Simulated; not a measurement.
# Ta, a composed functional: a self-consistent calculation at fixed positions

Program: an electronic-structure code (development build), plane waves with its own PAW datasets. The cell is a known structure type with other elements put in, then strained and with its atoms displaced. It was generated, and needn't be a real material.

## Input

Lengths are in Å, energies in eV and positions fractional. Keys for the starting density, mixing and convergence are left out.

```yaml
crystal:
  lattice:
    - [-1.548216, 1.539604, 1.534551]
    - [1.549121, -1.528835, 1.524687]
    - [1.540662, 1.521282, -1.523782]
  atoms:
    - { symbol: Ta, position: [0.005622, 0.967907, 0.951424] }
kpoints:
  mp_grid: { grid: [8, 8, 8], shift: [0.0, 0.5, 0.5] }
magnetization:
  spin_polarized: false
scf:
  occupations: { method: fermi_dirac, width: 0.0374 }
  lower_state_search: "off"
hamiltonian:
  pseudopotentials: { kind: paw }
  xc: { exchange: r2scan, correlation: pbe }
basis:
  ecutwfc: 500
```

## Result

- Free energy: -9941.5315 eV per cell, -9941.5315 eV per atom (its zero depends on the PAW datasets)
- Energy extrapolated to zero smearing: -9941.5294 eV per cell
- Valence electrons: 13
- k-points at the start of the run: 256
- Spin: not polarised

Electrons near each atom are the smooth valence density's integral over a sphere (radii in Å: Ta 1.40). The spheres may overlap, only waves up to 11 Å⁻¹ are summed, and the values aren't ionic charges.

| Atom | Electrons |
|---|---|
| Ta 1 | 12.01 |

Long-wave Fourier components of the smooth valence density, as its integral over the cell times exp(-iG·r), in electrons:

| h k l | d, Å | Re | Im |
|---|---|---|---|
| 1 -1 0 | 2.180 | 3.98 | -0.96 |
| 0 1 0 | 2.175 | 3.99 | 0.81 |
| 1 0 -1 | 2.173 | 3.83 | -1.36 |
| 1 0 0 | 2.171 | 4.06 | -0.14 |
| 0 0 1 | 2.169 | 3.86 | 1.22 |
| 0 1 -1 | 2.156 | 3.99 | -0.41 |
| 1 -1 -1 | 1.545 | 1.48 | -0.89 |
| 1 -1 1 | 1.530 | 1.67 | 0.11 |
| 1 1 -1 | 1.530 | 1.66 | -0.23 |
| 2 -1 -1 | 1.261 | 0.54 | -0.35 |
| 1 -2 0 | 1.258 | 0.59 | -0.28 |
| 0 1 1 | 1.257 | 0.55 | 0.31 |
| 2 -1 0 | 1.256 | 0.61 | -0.17 |
| 2 0 -1 | 1.255 | 0.58 | -0.23 |

This state isn't known to be the ground state.
